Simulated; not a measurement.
# ScAl, r2SCAN: a self-consistent calculation at fixed positions

Program: an electronic-structure code (development build), plane waves with its own PAW datasets. The cell is a known structure type with other elements put in, at an estimated volume. It was generated, and needn't be a real material.

## Input

Lengths are in Å, energies in eV and positions fractional. Keys for the starting density, mixing and convergence are left out.

```yaml
crystal:
  lattice:
    - [0.0, 2.621121, 2.621121]
    - [2.621121, 0.0, 2.621121]
    - [2.621121, 2.621121, 0.0]
  atoms:
    - { symbol: Sc, position: [0.0, 0.0, 0.0] }
    - { symbol: Al, position: [0.5, 0.5, 0.5] }
kpoints:
  mp_grid: { grid: [6, 6, 6], shift: [0.0, 0.0, 0.0] }
magnetization:
  spin_polarized: false
scf:
  occupations: { method: gaussian, width: 0.0816 }
  lower_state_search: "off"
hamiltonian:
  pseudopotentials: { kind: paw }
  xc: r2scan
basis:
  ecutwfc: 500
```

## Result

- Free energy: -2680.2168 eV per cell, -1340.1084 eV per atom (its zero depends on the PAW datasets)
- Energy extrapolated to zero smearing: -2680.2105 eV per cell
- Valence electrons: 14
- k-points at the start of the run: 16
- Spin: not polarised

Electrons near each atom are the smooth valence density's integral over a sphere (radii in Å: Sc 1.40, Al 1.40). The spheres may overlap, only waves up to 11 Å⁻¹ are summed, and the values aren't ionic charges.

| Atom | Electrons |
|---|---|
| Sc 1 | 9.80 |
| Al 2 | 2.32 |

Long-wave Fourier components of the smooth valence density, as its integral over the cell times exp(-iG·r), in electrons:

| h k l | d, Å | Re | Im |
|---|---|---|---|
| 0 1 0 | 3.027 | 5.85 | 0.00 |
| 1 0 0 | 3.027 | 5.85 | 0.00 |
| 1 1 1 | 3.027 | 5.85 | 0.00 |
| 0 0 1 | 3.027 | 5.85 | 0.00 |
| 0 1 1 | 2.621 | 5.70 | 0.00 |
| 1 0 1 | 2.621 | 5.70 | 0.00 |
| 1 1 0 | 2.621 | 5.70 | 0.00 |
| 0 1 -1 | 1.853 | 3.55 | 0.00 |
| 1 0 -1 | 1.853 | 3.55 | 0.00 |
| 1 1 2 | 1.853 | 3.55 | 0.00 |
| 1 2 1 | 1.853 | 3.55 | 0.00 |
| 1 -1 0 | 1.853 | 3.55 | 0.00 |
| 2 1 1 | 1.853 | 3.55 | 0.00 |
| 0 1 2 | 1.581 | 2.88 | 0.00 |

This state isn't known to be the ground state.
